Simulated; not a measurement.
# S8Tm4Ag2K2, r2SCAN: a self-consistent calculation at fixed positions

Program: an electronic-structure code (development build), plane waves with its own PAW datasets. The cell is a known structure type with other elements put in, then strained and with its atoms displaced. It was generated, and needn't be a real material.

## Input

Lengths are in Å, energies in eV and positions fractional. Keys for the starting density, mixing and convergence are left out.

```yaml
crystal:
  lattice:
    - [3.973347, -0.084976, 0.0318]
    - [2.130428, -6.937863, 0.01369]
    - [-0.109324, -0.00449, -14.201518]
  atoms:
    - { symbol: S, position: [0.296804, 0.455682, 0.377537] }
    - { symbol: S, position: [0.702237, 0.544082, 0.882047] }
    - { symbol: S, position: [0.814681, 0.507272, 0.605395] }
    - { symbol: S, position: [0.300872, 0.45361, 0.112547] }
    - { symbol: Tm, position: [0.36898, 0.262908, 0.912209] }
    - { symbol: Tm, position: [0.562456, 0.705519, 0.449991] }
    - { symbol: Tm, position: [0.61274, 0.69292, 0.06901] }
    - { symbol: Tm, position: [0.329901, 0.27892, 0.565734] }
    - { symbol: S, position: [0.430557, 0.122521, 0.753238] }
    - { symbol: S, position: [0.560289, 0.835887, 0.246798] }
    - { symbol: S, position: [0.971101, 0.011453, 0.0058] }
    - { symbol: S, position: [0.974201, 0.04264, 0.516971] }
    - { symbol: Ag, position: [0.788675, 0.305051, 0.740205] }
    - { symbol: Ag, position: [0.208662, 0.635465, 0.238507] }
    - { symbol: K, position: [0.022518, 0.791059, 0.765083] }
    - { symbol: K, position: [0.849255, 0.216131, 0.247385] }
kpoints:
  mp_grid: { grid: [5, 3, 2], shift: [0.0, 0.5, 0.5] }
magnetization:
  spin_polarized: false
scf:
  occupations: { method: fermi_dirac }
  lower_state_search: standard
hamiltonian:
  pseudopotentials: { kind: paw }
  xc: r2scan
basis:
  ecutwfc: 500
```

## Result

- Free energy: -77249.5089 eV per cell, -4828.0943 eV per atom (its zero depends on the PAW datasets)
- Energy extrapolated to zero smearing: -77248.8394 eV per cell
- Valence electrons: 196
- k-points at the start of the run: 15
- Spin: not polarised

Electrons near each atom are the smooth valence density's integral over a sphere (radii in Å: S 1.32, Tm 1.40, Ag 1.40, K 1.40). The spheres may overlap, only waves up to 11 Å⁻¹ are summed, and the values aren't ionic charges.

| Atom | Electrons |
|---|---|
| S 1 | 5.47 |
| S 2 | 5.36 |
| S 3 | 5.62 |
| S 4 | 5.61 |
| Tm 5 | 20.81 |
| Tm 6 | 20.74 |
| Tm 7 | 20.80 |
| Tm 8 | 21.02 |
| S 9 | 5.64 |
| S 10 | 5.42 |
| S 11 | 5.22 |
| S 12 | 5.33 |
| Ag 13 | 18.39 |
| Ag 14 | 18.55 |
| K 15 | 7.87 |
| K 16 | 7.85 |

Long-wave Fourier components of the smooth valence density, as its integral over the cell times exp(-iG·r), in electrons:

| h k l | d, Å | Re | Im |
|---|---|---|---|
| 0 0 1 | 14.200 | -1.02 | 4.47 |
| 0 0 2 | 7.100 | 6.83 | -5.10 |
| 0 1 0 | 6.891 | -35.8 | -7.38 |
| 0 1 1 | 6.202 | 53.1 | 13.7 |
| 0 1 -1 | 6.197 | -50.9 | -5.64 |
| 0 1 2 | 4.948 | 5.26 | 10.4 |
| 0 1 -2 | 4.942 | -1.59 | 1.65 |
| 0 0 3 | 4.733 | -17.3 | 4.84 |
| 0 1 3 | 3.904 | 46.5 | -4.53 |
| 0 1 -3 | 3.900 | -40.0 | -4.88 |
| 1 1 0 | 3.859 | -5.84 | -3.53 |
| 1 0 0 | 3.773 | -34.6 | -5.05 |
| 1 1 -1 | 3.738 | 5.75 | 14.3 |
| 1 1 1 | 3.710 | -5.38 | -3.93 |

This state isn't known to be the ground state.
